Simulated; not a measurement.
# Zn2Fe4Au8, revPBE: a self-consistent calculation at fixed positions

Program: an electronic-structure code (development build), plane waves with its own PAW datasets. The cell is a known structure type with other elements put in, then strained and with its atoms displaced. It was generated, and needn't be a real material.

## Input

Lengths are in Å, energies in eV and positions fractional. Keys for the starting density, mixing and convergence are left out.

```yaml
crystal:
  lattice:
    - [-0.043856, 4.850291, 4.845392]
    - [4.804594, -0.055098, 4.856634]
    - [4.811598, 4.868537, -0.062103]
  atoms:
    - { symbol: Zn, position: [0.007229, 0.993576, 0.995391] }
    - { symbol: Zn, position: [0.246179, 0.246878, 0.258141] }
    - { symbol: Fe, position: [0.617381, 0.638742, 0.625797] }
    - { symbol: Fe, position: [0.125799, 0.634753, 0.625744] }
    - { symbol: Fe, position: [0.625235, 0.62192, 0.120846] }
    - { symbol: Fe, position: [0.629588, 0.127926, 0.618392] }
    - { symbol: Au, position: [0.36827, 0.38945, 0.376143] }
    - { symbol: Au, position: [0.385325, 0.879973, 0.860319] }
    - { symbol: Au, position: [0.380585, 0.389974, 0.862084] }
    - { symbol: Au, position: [0.859197, 0.402313, 0.859395] }
    - { symbol: Au, position: [0.85189, 0.384252, 0.382539] }
    - { symbol: Au, position: [0.873449, 0.8562, 0.875391] }
    - { symbol: Au, position: [0.390047, 0.859843, 0.378487] }
    - { symbol: Au, position: [0.85935, 0.864624, 0.40727] }
kpoints:
  mp_grid: { grid: [3, 3, 3], shift: [0.5, 0.5, 0.0] }
magnetization:
  spin_polarized: false
scf:
  occupations: { method: fermi_dirac }
  lower_state_search: "off"
hamiltonian:
  pseudopotentials: { kind: paw }
  xc: revpbe
basis:
  ecutwfc: 420
```

## Result

- Free energy: -129838.2576 eV per cell, -9274.1613 eV per atom (its zero depends on the PAW datasets)
- Energy extrapolated to zero smearing: -129837.8543 eV per cell
- Valence electrons: 240
- k-points at the start of the run: 14
- Spin: not polarised

Electrons near each atom are the smooth valence density's integral over a sphere (radii in Å: Zn 1.40, Fe 1.40, Au 1.40). The spheres may overlap, only waves up to 11 Å⁻¹ are summed, and the values aren't ionic charges.

| Atom | Electrons |
|---|---|
| Zn 1 | 12.54 |
| Zn 2 | 12.75 |
| Fe 3 | 16.64 |
| Fe 4 | 16.37 |
| Fe 5 | 16.33 |
| Fe 6 | 16.28 |
| Au 7 | 18.19 |
| Au 8 | 18.25 |
| Au 9 | 18.11 |
| Au 10 | 18.12 |
| Au 11 | 18.16 |
| Au 12 | 18.21 |
| Au 13 | 18.20 |
| Au 14 | 18.17 |

Long-wave Fourier components of the smooth valence density, as its integral over the cell times exp(-iG·r), in electrons:

| h k l | d, Å | Re | Im |
|---|---|---|---|
| 0 0 1 | 5.652 | -16.5 | 16.4 |
| 0 1 0 | 5.641 | -15.9 | 18.9 |
| 1 0 0 | 5.625 | -15.6 | 14.6 |
| 1 1 1 | 5.557 | -11.3 | -11.5 |
| 1 0 1 | 4.886 | -0.29 | -0.11 |
| 1 1 0 | 4.881 | -1.70 | -0.85 |
| 0 1 1 | 4.830 | -5.09 | 1.05 |
| 0 1 -1 | 3.480 | 19.1 | -0.64 |
| 1 0 -1 | 3.451 | 19.0 | -2.81 |
| 1 -1 0 | 3.448 | 18.7 | -1.62 |
| 2 1 1 | 3.428 | 18.1 | -2.34 |
| 1 1 2 | 3.422 | 18.3 | 3.18 |
| 1 2 1 | 3.415 | 18.5 | -0.75 |
| 1 1 -1 | 2.960 | 23.7 | -24.2 |

This state isn't known to be the ground state.
